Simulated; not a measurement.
# MnO3La, PBE: a self-consistent calculation at fixed positions

Program: an electronic-structure code (development build), plane waves with its own PAW datasets. The cell is a known structure type with other elements put in, at an estimated volume. It was generated, and needn't be a real material.

## Input

Lengths are in Å, energies in eV and positions fractional. Keys for the starting density, mixing and convergence are left out.

```yaml
crystal:
  lattice:
    - [4.05781276, 0.0, 0.0]
    - [0.0, 4.05781276, 0.0]
    - [0.0, 0.0, 4.05781276]
  atoms:
    - { symbol: Mn, position: [0.0, 0.0, 0.0], spin: 4.0 }
    - { symbol: O, position: [0.5, 0.0, 0.0] }
    - { symbol: O, position: [0.0, 0.5, 0.0] }
    - { symbol: O, position: [0.0, 0.0, 0.5] }
    - { symbol: La, position: [0.5, 0.5, 0.5] }
kpoints:
  mp_grid: { grid: [5, 5, 5], shift: [0.0, 0.0, 0.0] }
magnetization:
  spin_polarized: true
scf:
  occupations: { method: gaussian, width: 0.0176 }
hamiltonian:
  pseudopotentials: { kind: paw }
  xc: pbe
basis:
  ecutwfc: 420
```

## Result

- Free energy: -11856.2966 eV per cell, -2371.2593 eV per atom (its zero depends on the PAW datasets)
- Energy extrapolated to zero smearing: -11856.2965 eV per cell
- Valence electrons: 44
- k-points at the start of the run: 10
- Spin: collinear
- Total spin moment of the cell: about 4.0 μB

Electrons near each atom are the smooth valence density's integral over a sphere (radii in Å: Mn 1.40, O 0.95, La 1.40). The spheres may overlap, only waves up to 11 Å⁻¹ are summed, and the values aren't ionic charges. The spin moments are the program's own, from other spheres that don't overlap.

| Atom | Electrons | Spin moment, μB |
|---|---|---|
| Mn 1 | 14.85 | 3.33 |
| O 2 | 5.63 | 0.05 |
| O 3 | 5.63 | 0.05 |
| O 4 | 5.63 | 0.05 |
| La 5 | 8.00 | 0.02 |

Long-wave Fourier components of the smooth valence density, as its integral over the cell times exp(-iG·r), in electrons:

| h k l | d, Å | Re | Im |
|---|---|---|---|
| 0 0 1 | 4.058 | 11.1 | 0.00 |
| 0 1 0 | 4.058 | 11.1 | 0.00 |
| 1 0 0 | 4.058 | 11.1 | 0.00 |
| 0 1 1 | 2.869 | 9.27 | 0.00 |
| 0 1 -1 | 2.869 | 9.27 | 0.00 |
| 1 0 1 | 2.869 | 9.27 | 0.00 |
| 1 0 -1 | 2.869 | 9.27 | 0.00 |
| 1 1 0 | 2.869 | 9.27 | 0.00 |
| 1 -1 0 | 2.869 | 9.27 | 0.00 |
| 1 1 1 | 2.343 | -4.72 | 0.00 |
| 1 1 -1 | 2.343 | -4.72 | 0.00 |
| 1 -1 1 | 2.343 | -4.72 | 0.00 |
| 1 -1 -1 | 2.343 | -4.72 | 0.00 |
| 0 0 2 | 2.029 | 18.3 | 0.00 |

This state isn't known to be the ground state.
